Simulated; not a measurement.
# Mo2Cl6, a composed functional: a self-consistent calculation at fixed positions

Program: an electronic-structure code (development build), plane waves with its own PAW datasets. The cell matches entry 5910110 of the Crystallography Open Database, at 1.040 times its volume per atom.

## Input

Lengths are in Å, energies in eV and positions fractional. Keys for the starting density, mixing and convergence are left out.

```yaml
crystal:
  lattice:
    - [3.08662453, 4.93748458, 0.0]
    - [3.08662453, -4.93748458, 0.0]
    - [4.18615599, 0.0, -6.06818629]
  atoms:
    - { symbol: Mo, position: [0.1417, 0.8583, 0.0] }
    - { symbol: Mo, position: [0.8583, 0.1417, 0.0] }
    - { symbol: Cl, position: [0.672, 0.332, 0.777] }
    - { symbol: Cl, position: [0.668, 0.328, 0.223] }
    - { symbol: Cl, position: [0.328, 0.668, 0.223] }
    - { symbol: Cl, position: [0.332, 0.672, 0.777] }
    - { symbol: Cl, position: [0.008, 0.008, 0.726] }
    - { symbol: Cl, position: [0.992, 0.992, 0.274] }
kpoints:
  mp_grid: { grid: [4, 4, 3], shift: [0.5, 0.5, 0.0] }
magnetization:
  spin_polarized: false
scf:
  occupations: { method: gaussian, width: 0.0193 }
  lower_state_search: "off"
hamiltonian:
  pseudopotentials: { kind: paw }
  xc: { exchange: { rpw86: 0.71, b88: 0.29 }, correlation: lyp }
basis:
  ecutwfc: 420
```

## Result

- Free energy: -16538.9325 eV per cell, -2067.3666 eV per atom (its zero depends on the PAW datasets)
- Energy extrapolated to zero smearing: -16538.9325 eV per cell
- Valence electrons: 70
- k-points at the start of the run: 16
- Spin: not polarised

Electrons near each atom are the smooth valence density's integral over a sphere (radii in Å: Mo 1.40, Cl 1.28). The spheres may overlap, only waves up to 11 Å⁻¹ are summed, and the values aren't ionic charges.

| Atom | Electrons |
|---|---|
| Mo 1 | 12.46 |
| Mo 2 | 12.46 |
| Cl 3 | 6.24 |
| Cl 4 | 6.24 |
| Cl 5 | 6.24 |
| Cl 6 | 6.24 |
| Cl 7 | 6.25 |
| Cl 8 | 6.25 |

Long-wave Fourier components of the smooth valence density, as its integral over the cell times exp(-iG·r), in electrons:

| h k l | d, Å | Re | Im |
|---|---|---|---|
| 0 0 1 | 6.068 | 25.6 | 0.00 |
| 0 1 1 | 5.044 | 10.7 | 0.00 |
| 1 0 1 | 5.044 | 10.7 | 0.00 |
| 1 -1 0 | 4.938 | -5.23 | 0.00 |
| 0 1 0 | 4.518 | 13.3 | 0.00 |
| 1 0 0 | 4.518 | 13.3 | 0.00 |
| 1 -1 1 | 3.830 | -6.68 | 0.00 |
| 1 -1 -1 | 3.830 | -6.68 | 0.00 |
| 1 0 2 | 3.451 | 10.3 | 0.00 |
| 0 1 2 | 3.451 | 10.3 | 0.00 |
| 1 1 1 | 3.037 | 18.0 | 0.00 |
| 0 0 2 | 3.034 | -4.57 | 0.00 |
| 0 1 -1 | 2.975 | 7.18 | 0.00 |
| 1 0 -1 | 2.975 | 7.18 | 0.00 |

This state isn't known to be the ground state.
